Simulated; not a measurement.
# Ir4Er2, PBE +U: a self-consistent calculation at fixed positions

Program: an electronic-structure code (development build), plane waves with its own PAW datasets. The cell is strained, with displaced atoms. It was generated, and needn't be a real material.

## Input

Lengths are in Å, energies in eV and positions fractional. Keys for the starting density, mixing and convergence are left out.

```yaml
crystal:
  lattice:
    - [-0.010143, 3.730213, 3.870725]
    - [3.855317, -0.141046, 4.001628]
    - [3.737219, 3.743019, -0.022949]
  atoms:
    - { symbol: Ir, position: [0.619461, 0.626661, 0.638683] }
    - { symbol: Ir, position: [0.12339, 0.623982, 0.619177] }
    - { symbol: Ir, position: [0.627343, 0.63235, 0.121599] }
    - { symbol: Ir, position: [0.626057, 0.127042, 0.623534] }
    - { symbol: Er, position: [0.996801, 0.010795, 0.993454] }
    - { symbol: Er, position: [0.241737, 0.254181, 0.247513] }
kpoints:
  mp_grid: { grid: [4, 4, 4], shift: [0.5, 0.5, 0.5] }
magnetization:
  spin_polarized: true
scf:
  occupations: { method: fermi_dirac }
hamiltonian:
  pseudopotentials: { kind: paw }
  xc: pbe
  hubbard:
    projectors: all-electron-ortho-atomic
    sites:
      - { species: Er, l: f, u_eff: 3.91 }
      - { species: Ir, l: d, u_eff: 0.89 }
basis:
  ecutwfc: 420
```

## Result

- Free energy: -71915.9157 eV per cell, -11985.9860 eV per atom (its zero depends on the PAW datasets)
- Energy extrapolated to zero smearing: -71915.8168 eV per cell
- Valence electrons: 112
- k-points at the start of the run: 32
- Spin: collinear
- Total spin moment of the cell: about 5.8 μB

Electrons near each atom are the smooth valence density's integral over a sphere (radii in Å: Ir 1.40, Er 1.40). The spheres may overlap, only waves up to 11 Å⁻¹ are summed, and the values aren't ionic charges. The spin moments are the program's own, from other spheres that don't overlap.

| Atom | Electrons | Spin moment, μB |
|---|---|---|
| Ir 1 | 16.03 | -0.01 |
| Ir 2 | 16.02 | -0.01 |
| Ir 3 | 16.02 | -0.01 |
| Ir 4 | 15.97 | -0.01 |
| Er 5 | 19.84 | 2.89 |
| Er 6 | 19.84 | 2.89 |

Long-wave Fourier components of the smooth valence density, as its integral over the cell times exp(-iG·r), in electrons:

| h k l | d, Å | Re | Im |
|---|---|---|---|
| 0 1 0 | 4.596 | -1.28 | 0.27 |
| 0 0 1 | 4.410 | -0.17 | 2.30 |
| 1 0 0 | 4.396 | -0.14 | 1.37 |
| 1 1 1 | 4.376 | -1.15 | -1.75 |
| 1 1 0 | 3.944 | -0.43 | -1.18 |
| 1 0 1 | 3.803 | -1.22 | -0.11 |
| 0 1 1 | 3.799 | -0.30 | -0.18 |
| 0 1 -1 | 2.793 | 27.1 | -0.81 |
| 1 2 1 | 2.774 | 27.0 | -0.16 |
| 1 -1 0 | 2.733 | 26.7 | 2.84 |
| 1 0 -1 | 2.700 | 26.5 | 1.70 |
| 2 1 1 | 2.686 | 26.4 | 0.46 |
| 1 1 2 | 2.645 | 26.1 | 3.42 |
| 1 2 0 | 2.415 | 23.8 | 20.9 |

This state isn't known to be the ground state. An open f shell has many self-consistent states, and a run often ends in a higher one.
